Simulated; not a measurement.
# Cr4Se4, PBE: a self-consistent calculation at fixed positions

Program: an electronic-structure code (development build), plane waves with its own PAW datasets. The cell is a crystal's, with a point defect. It was generated, and needn't be a real material.

## Input

Lengths are in Å, energies in eV and positions fractional. Keys for the starting density, mixing and convergence are left out.

```yaml
crystal:
  lattice:
    - [5.566355, 3.258768, 0.053707]
    - [-1.859825, 3.266344, 0.050927]
    - [0.002259, 0.096884, 6.209714]
  atoms:
    - { symbol: Cr, position: [0.162053, 0.549747, 0.251196] }
    - { symbol: Se, position: [0.697789, 0.070496, 0.314066] }
    - { symbol: Se, position: [0.335708, 0.02208, 0.765858] }
    - { symbol: Se, position: [0.832776, 0.509516, 0.717954] }
    - { symbol: Se, position: [0.019696, 0.015812, 0.009204] }
    - { symbol: Cr, position: [0.459005, 0.486926, 0.007447] }
    - { symbol: Cr, position: [0.960845, 0.972333, 0.471162] }
    - { symbol: Cr, position: [0.510369, 0.520138, 0.468838] }
kpoints:
  mp_grid: { grid: [3, 5, 3], shift: [0.0, 0.5, 0.0] }
magnetization:
  spin_polarized: false
scf:
  occupations: { method: fermi_dirac }
  lower_state_search: "off"
hamiltonian:
  pseudopotentials: { kind: paw }
  xc: pbe
basis:
  ecutwfc: 420
```

## Result

- Free energy: -35381.6718 eV per cell, -4422.7090 eV per atom (its zero depends on the PAW datasets)
- Energy extrapolated to zero smearing: -35381.4615 eV per cell
- Valence electrons: 120
- k-points at the start of the run: 23
- Spin: not polarised

Electrons near each atom are the smooth valence density's integral over a sphere (radii in Å: Cr 1.40, Se 1.40). The spheres may overlap, only waves up to 11 Å⁻¹ are summed, and the values aren't ionic charges.

| Atom | Electrons |
|---|---|
| Cr 1 | 13.31 |
| Se 2 | 15.62 |
| Se 3 | 15.07 |
| Se 4 | 15.07 |
| Se 5 | 15.02 |
| Cr 6 | 13.09 |
| Cr 7 | 13.86 |
| Cr 8 | 13.30 |

Long-wave Fourier components of the smooth valence density, as the integral over the cell of the density times exp(-iG·r), in electrons:

| h k l | d, Å | Re | Im |
|---|---|---|---|
| 1 0 0 | 6.449 | 3.58 | 1.97 |
| 0 0 1 | 6.207 | -4.98 | -3.54 |
| 1 0 1 | 4.509 | 3.99 | -18.7 |
| 1 0 -1 | 4.436 | -0.18 | -13.9 |
| 0 1 0 | 3.757 | 2.35 | -1.81 |
| 1 1 0 | 3.263 | 24.7 | 5.56 |
| 0 1 1 | 3.253 | 0.88 | -3.30 |
| 1 -1 0 | 3.230 | 15.7 | -3.35 |
| 2 0 0 | 3.224 | 13.2 | 9.64 |
| 0 1 -1 | 3.177 | 1.00 | -3.06 |
| 0 0 2 | 3.104 | -0.07 | 11.0 |
| 1 1 1 | 2.926 | 38.0 | -20.3 |
| 1 -1 -1 | 2.883 | -27.0 | -2.37 |
| 2 0 1 | 2.881 | -26.3 | -2.13 |

This state isn't known to be the ground state. Spin polarisation was switched off, and a magnetic state may lie much lower.
